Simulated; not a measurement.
# Be4Se6, a composed functional: a self-consistent calculation at fixed positions

Program: an electronic-structure code (development build), plane waves with its own PAW datasets. The cell is a known structure type with other elements put in, at an estimated volume. It was generated, and needn't be a real material.

## Input

Lengths are in Å, energies in eV and positions fractional. Keys for the starting density, mixing and convergence are left out.

```yaml
crystal:
  lattice:
    - [0.0, 3.494149, 0.0]
    - [6.262303, -1.747075, 0.0]
    - [0.760113, 0.0, -8.688132]
  atoms:
    - { symbol: Be, position: [0.205, 0.41, 0.855] }
    - { symbol: Be, position: [0.795, 0.59, 0.145] }
    - { symbol: Be, position: [0.615, 0.23, 0.555] }
    - { symbol: Be, position: [0.385, 0.77, 0.445] }
    - { symbol: Se, position: [0.032, 0.064, 0.718] }
    - { symbol: Se, position: [0.968, 0.936, 0.282] }
    - { symbol: Se, position: [0.78, 0.56, 0.663] }
    - { symbol: Se, position: [0.22, 0.44, 0.337] }
    - { symbol: Se, position: [0.375, 0.75, 0.966] }
    - { symbol: Se, position: [0.625, 0.25, 0.034] }
kpoints:
  mp_grid: { grid: [4, 2, 1], shift: [0, 0, 0] }
magnetization:
  spin_polarized: false
scf:
  occupations: { method: fermi_dirac }
hamiltonian:
  pseudopotentials: { kind: paw }
  xc:
    exchange: hjs_pbesol
    correlation: pbesol
    exx: { coeff: 0.275, omega: 0.167 }
basis:
  ecutwfc: 420
```

## Result

The hybrid ran on the mesh above. Its free energy and density were then corrected to a 5×3×2 mesh, by adding the change that a PBEsol run showed between the two meshes.

- Free energy: -33003.0458 eV per cell, -3300.3046 eV per atom (its zero depends on the PAW datasets)
- Valence electrons: 104
- k-points at the start of the run: 6
- Spin: not polarised

Electrons near each atom are the smooth valence density's integral over a sphere (radii in Å: Be 1.31, Se 1.40). The spheres may overlap, only waves up to 11 Å⁻¹ are summed, and the values aren't ionic charges.

| Atom | Electrons |
|---|---|
| Be 1 | 1.62 |
| Be 2 | 1.62 |
| Be 3 | 1.49 |
| Be 4 | 1.49 |
| Se 5 | 14.85 |
| Se 6 | 14.85 |
| Se 7 | 14.89 |
| Se 8 | 14.89 |
| Se 9 | 14.82 |
| Se 10 | 14.82 |

Long-wave Fourier components of the smooth valence density, as its integral over the cell times exp(-iG·r), in electrons:

| h k l | d, Å | Re | Im |
|---|---|---|---|
| 0 0 1 | 8.688 | 6.78 | 0.00 |
| 0 1 0 | 6.239 | -2.33 | 0.00 |
| 0 1 1 | 5.291 | 4.73 | 0.00 |
| 0 1 -1 | 4.870 | 8.76 | 0.00 |
| 0 0 2 | 4.344 | -11.3 | 0.00 |
| 0 1 2 | 3.720 | -16.1 | 0.00 |
| 0 1 -2 | 3.428 | -3.63 | 0.00 |
| 1 0 0 | 3.365 | 10.3 | 0.00 |
| 1 -1 0 | 3.365 | 10.3 | 0.00 |
| 1 0 1 | 3.163 | -31.8 | 0.00 |
| 1 -1 -1 | 3.163 | -31.8 | 0.00 |
| 0 2 0 | 3.119 | 8.92 | 0.00 |
| 1 0 -1 | 3.113 | -10.6 | 0.00 |
| 1 -1 1 | 3.113 | -10.6 | 0.00 |

This state isn't known to be the ground state.
